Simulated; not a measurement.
# CH2F2, PBE: a self-consistent calculation at fixed positions

Program: an electronic-structure code (development build), plane waves with its own PAW datasets. The system is an isolated atom, molecule or cluster in a periodic box.

## Input

Lengths are in Å, energies in eV and positions fractional. Keys for the starting density, mixing and convergence are left out.

```yaml
crystal:
  lattice:
    - [11.351988, 0.0, 0.0]
    - [0.0, 10.957671, 0.0]
    - [0.0, 0.0, 11.045829]
  atoms:
    - { symbol: C, position: [0.483050858, 0.510135674, 0.492891869] }
    - { symbol: H, position: [0.460598784, 0.537189121, 0.582902984] }
    - { symbol: F, position: [0.405848072, 0.579547278, 0.417097016] }
    - { symbol: F, position: [0.594151928, 0.544981864, 0.470948527] }
    - { symbol: H, position: [0.465639936, 0.420452722, 0.480075932] }
kpoints:
  mp_grid: { grid: [1, 1, 1], shift: [0.0, 0.0, 0.0] }
magnetization:
  spin_polarized: false
scf:
  occupations: { method: fermi_dirac }
  lower_state_search: "off"
hamiltonian:
  pseudopotentials: { kind: paw }
  xc: pbe
basis:
  ecutwfc: 420
```

## Result

- Free energy: -1898.4844 eV per cell, -379.6969 eV per atom (its zero depends on the PAW datasets)
- Energy extrapolated to zero smearing: -1898.4844 eV per cell
- Valence electrons: 20
- k-points at the start of the run: 1
- Spin: not polarised

Electrons near each atom are the smooth valence density's integral over a sphere (radii in Å: C 1.06, H 0.66, F 0.96). The spheres may overlap, only waves up to 11 Å⁻¹ are summed, and the values aren't ionic charges.

| Atom | Electrons |
|---|---|
| C 1 | 5.16 |
| H 2 | 0.93 |
| F 3 | 6.77 |
| F 4 | 6.85 |
| H 5 | 0.99 |

Long-wave Fourier components of the smooth valence density, as its integral over the cell times exp(-iG·r), in electrons:

| h k l | d, Å | Re | Im |
|---|---|---|---|
| 1 0 0 | 11.352 | -17.0 | -0.83 |
| 0 0 1 | 11.046 | -18.3 | -4.60 |
| 0 1 0 | 10.958 | -18.2 | 5.35 |
| 1 0 1 | 7.917 | 14.4 | 4.04 |
| 1 0 -1 | 7.917 | 16.7 | -3.39 |
| 1 1 0 | 7.884 | 16.3 | -3.89 |
| 1 -1 0 | 7.884 | 14.7 | 4.79 |
| 0 1 1 | 7.779 | 18.5 | -0.70 |
| 0 1 -1 | 7.779 | 14.8 | -8.76 |
| 1 1 1 | 6.417 | -15.3 | -0.11 |
| 1 1 -1 | 6.417 | -14.2 | 7.73 |
| 1 -1 1 | 6.417 | -11.3 | -6.42 |
| 1 -1 -1 | 6.417 | -16.1 | -1.29 |
| 2 0 0 | 5.676 | 9.57 | 1.47 |

This state isn't known to be the ground state.
